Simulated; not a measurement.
# Bi3Ni2, HSE06: a self-consistent calculation at fixed positions

Program: an electronic-structure code (development build), plane waves with its own PAW datasets. The cell is a known structure type with other elements put in, at an estimated volume. It was generated, and needn't be a real material.

## Input

Lengths are in Å, energies in eV and positions fractional. Keys for the starting density, mixing and convergence are left out.

```yaml
crystal:
  lattice:
    - [2.29896332, 3.98191812, 0.0]
    - [-2.29896332, 3.98191812, 0.0]
    - [0.0, 0.0, 5.54958292]
  atoms:
    - { symbol: Bi, position: [0.0, 0.0, 0.0] }
    - { symbol: Bi, position: [0.3333, 0.3334, 0.641] }
    - { symbol: Bi, position: [0.6667, 0.6666, 0.359] }
    - { symbol: Ni, position: [0.3333, 0.3334, 0.135], spin: 2.0 }
    - { symbol: Ni, position: [0.6667, 0.6666, 0.865], spin: 2.0 }
kpoints:
  mp_grid: { grid: [3, 3, 2], shift: [0, 0, 0] }
magnetization:
  spin_polarized: true
scf:
  occupations: { method: fermi_dirac }
hamiltonian:
  pseudopotentials: { kind: paw }
  xc: hse06
basis:
  ecutwfc: 420
```

## Result

The hybrid ran on the mesh above. Its free energy and density were then corrected to a 5×5×3 mesh, by adding the change that a PBE run showed between the two meshes.

- Free energy: -48875.2764 eV per cell, -9775.0553 eV per atom (its zero depends on the PAW datasets)
- Valence electrons: 81
- k-points at the start of the run: 8
- Spin: collinear, with every site's spin moment under 0.01 μB

Electrons near each atom are the smooth valence density's integral over a sphere (radii in Å: Bi 1.40, Ni 1.38). The spheres may overlap, only waves up to 11 Å⁻¹ are summed, and the values aren't ionic charges.

| Atom | Electrons |
|---|---|
| Bi 1 | 12.96 |
| Bi 2 | 12.92 |
| Bi 3 | 12.92 |
| Ni 4 | 17.66 |
| Ni 5 | 17.66 |

Long-wave Fourier components of the smooth valence density, as its integral over the cell times exp(-iG·r), in electrons:

| h k l | d, Å | Re | Im |
|---|---|---|---|
| 0 0 1 | 5.550 | 18.6 | 0.00 |
| 0 1 0 | 3.982 | -15.3 | 0.00 |
| 1 1 0 | 3.982 | -15.3 | 0.00 |
| 1 0 0 | 3.982 | -15.3 | 0.00 |
| 0 1 1 | 3.235 | -2.52 | 0.00 |
| 0 1 -1 | 3.235 | 11.5 | 0.00 |
| 1 1 1 | 3.235 | 11.5 | 0.00 |
| 1 1 -1 | 3.235 | -2.51 | 0.00 |
| 1 0 1 | 3.235 | -2.51 | 0.00 |
| 1 0 -1 | 3.235 | 11.5 | 0.00 |
| 0 0 2 | 2.775 | 1.00 | 0.00 |
| 1 2 0 | 2.299 | 40.2 | 0.00 |
| 1 -1 0 | 2.299 | 40.2 | 0.00 |
| 2 1 0 | 2.299 | 40.2 | 0.00 |

This state isn't known to be the ground state.
